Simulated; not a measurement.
# Cr3Al12, a composed functional: a self-consistent calculation at fixed positions

Program: an electronic-structure code (development build), plane waves with its own PAW datasets. The cell matches entry 1548892 of the Crystallography Open Database, at 0.971 times its volume per atom.

## Input

Lengths are in Å, energies in eV and positions fractional. Keys for the starting density, mixing and convergence are left out.

```yaml
crystal:
  lattice:
    - [5.106863, 0.0, 0.0]
    - [2.553431, -8.621185, 0.0]
    - [0.909807, 0.0, -4.978166]
  atoms:
    - { symbol: Cr, position: [0.28855, 0.2735, 0.1911] }
    - { symbol: Cr, position: [0.56205, 0.7265, 0.1911] }
    - { symbol: Al, position: [0.2655, 0.0, 0.0048] }
    - { symbol: Cr, position: [0.7728, 0.0, 0.8505] }
    - { symbol: Al, position: [0.6177, 0.0, 0.3647] }
    - { symbol: Al, position: [0.8149, 0.2366, 0.0771] }
    - { symbol: Al, position: [0.0515, 0.7634, 0.0771] }
    - { symbol: Al, position: [0.4526, 0.2454, 0.6757] }
    - { symbol: Al, position: [0.698, 0.7546, 0.6757] }
    - { symbol: Al, position: [0.0236, 0.153, 0.5442] }
    - { symbol: Al, position: [0.1766, 0.847, 0.5442] }
    - { symbol: Al, position: [0.8379, 0.4672, 0.4379] }
    - { symbol: Al, position: [0.3051, 0.5328, 0.4379] }
    - { symbol: Al, position: [0.9929, 0.4924, 0.924] }
    - { symbol: Al, position: [0.4853, 0.5076, 0.924] }
kpoints:
  mp_grid: { grid: [4, 2, 4], shift: [0.5, 0.5, 0.5] }
magnetization:
  spin_polarized: false
scf:
  occupations: { method: fermi_dirac }
  lower_state_search: "off"
hamiltonian:
  pseudopotentials: { kind: paw }
  xc: { exchange: r2scan, correlation: pbe }
basis:
  ecutwfc: 500
```

## Result

- Free energy: -16632.9933 eV per cell, -1108.8662 eV per atom (its zero depends on the PAW datasets)
- Energy extrapolated to zero smearing: -16632.9012 eV per cell
- Valence electrons: 78
- k-points at the start of the run: 16
- Spin: not polarised

Electrons near each atom are the smooth valence density's integral over a sphere (radii in Å: Cr 1.40, Al 1.40). The spheres may overlap, only waves up to 11 Å⁻¹ are summed, and the values aren't ionic charges.

| Atom | Electrons |
|---|---|
| Cr 1 | 13.63 |
| Cr 2 | 13.63 |
| Al 3 | 2.27 |
| Cr 4 | 13.77 |
| Al 5 | 2.29 |
| Al 6 | 2.35 |
| Al 7 | 2.35 |
| Al 8 | 2.30 |
| Al 9 | 2.30 |
| Al 10 | 2.41 |
| Al 11 | 2.41 |
| Al 12 | 2.34 |
| Al 13 | 2.34 |
| Al 14 | 2.43 |
| Al 15 | 2.43 |

Long-wave Fourier components of the smooth valence density, as its integral over the cell times exp(-iG·r), in electrons:

| h k l | d, Å | Re | Im |
|---|---|---|---|
| 0 1 0 | 8.621 | 7.94 | 0.00 |
| 0 0 1 | 4.978 | 14.5 | -11.4 |
| 1 0 0 | 4.823 | -10.8 | 4.37 |
| 1 1 0 | 4.823 | -10.8 | 4.37 |
| 0 1 1 | 4.311 | 4.69 | 11.6 |
| 0 1 -1 | 4.311 | 4.69 | -11.6 |
| 0 2 0 | 4.311 | -8.78 | 0.00 |
| 1 0 1 | 3.808 | -17.2 | 16.0 |
| 1 1 1 | 3.808 | -17.2 | 16.0 |
| 1 2 0 | 3.782 | 16.8 | 17.8 |
| 1 -1 0 | 3.782 | 16.8 | 17.8 |
| 0 2 1 | 3.259 | -0.83 | 24.7 |
| 0 2 -1 | 3.259 | -0.83 | -24.7 |
| 1 2 1 | 3.230 | 5.42 | -3.75 |

This state isn't known to be the ground state.
